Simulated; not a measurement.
# Mg2C2O6, LDA: a self-consistent calculation at fixed positions

Program: an electronic-structure code (development build), plane waves with its own PAW datasets. The cell is a slab in vacuum. It was generated, and needn't be a real material.

## Input

Lengths are in Å, energies in eV and positions fractional. Keys for the starting density, mixing and convergence are left out.

```yaml
crystal:
  lattice:
    - [4.528751, 0.0, 0.0]
    - [-2.296928, -5.013023, 0.0]
    - [0.0, 0.0, 19.08240397]
  atoms:
    - { symbol: Mg, position: [0.824057, 0.081985, 0.47279174] }
    - { symbol: Mg, position: [0.134802, 0.678858, 0.57200086] }
    - { symbol: C, position: [0.182125, 0.75582, 0.42425255] }
    - { symbol: C, position: [0.505404, 0.3642, 0.52538231] }
    - { symbol: O, position: [0.491434, 0.765076, 0.42479992] }
    - { symbol: O, position: [0.121565, 0.812546, 0.48009487] }
    - { symbol: O, position: [0.666008, 0.921753, 0.56767302] }
    - { symbol: O, position: [0.240643, 0.378961, 0.51329796] }
    - { symbol: O, position: [0.644362, 0.333981, 0.47615614] }
    - { symbol: O, position: [0.681136, 0.400786, 0.57574745] }
kpoints:
  mp_grid: { grid: [5, 4, 1], shift: [0.5, 0.0, 0.0] }
magnetization:
  spin_polarized: false
scf:
  occupations: { method: fermi_dirac }
hamiltonian:
  pseudopotentials: { kind: paw }
  xc: lda
basis:
  ecutwfc: 420
efield:
  axis: 3
  dipole_correction: true
  amplitude: 0.049
```

## Result

- Free energy: -7615.1284 eV per cell, -761.5128 eV per atom (its zero depends on the PAW datasets)
- Energy extrapolated to zero smearing: -7615.0184 eV per cell
- Valence electrons: 64
- k-points at the start of the run: 11
- Spin: not polarised

Electrons near each atom are the smooth valence density's integral over a sphere (radii in Å: Mg 1.40, C 1.06, O 0.95). The spheres may overlap, only waves up to 11 Å⁻¹ are summed, and the values aren't ionic charges.

| Atom | Electrons |
|---|---|
| Mg 1 | 9.74 |
| Mg 2 | 9.31 |
| C 3 | 5.15 |
| C 4 | 6.91 |
| O 5 | 5.74 |
| O 6 | 6.10 |
| O 7 | 5.43 |
| O 8 | 6.01 |
| O 9 | 6.17 |
| O 10 | 6.05 |

Long-wave Fourier components of the smooth valence density, as its integral over the cell times exp(-iG·r), in electrons:

| h k l | d, Å | Re | Im |
|---|---|---|---|
| 0 0 1 | 19.082 | -59.7 | 2.77 |
| 0 0 2 | 9.541 | 48.1 | -4.65 |
| 0 0 3 | 6.361 | -32.3 | 4.98 |
| 0 1 0 | 5.013 | -1.92 | 5.52 |
| 0 1 1 | 4.848 | 2.58 | -7.52 |
| 0 1 -1 | 4.848 | 0.60 | -0.56 |
| 0 0 4 | 4.771 | 16.0 | -3.46 |
| 0 1 2 | 4.438 | -2.17 | 6.39 |
| 0 1 -2 | 4.438 | 0.73 | -6.29 |
| 1 -1 0 | 4.137 | -11.1 | 2.15 |
| 1 0 0 | 4.117 | -2.17 | 3.40 |
| 1 -1 1 | 4.043 | 12.6 | -3.24 |
| 1 -1 -1 | 4.043 | 7.03 | -0.85 |
| 1 0 1 | 4.024 | 0.66 | -2.17 |

This state isn't known to be the ground state.
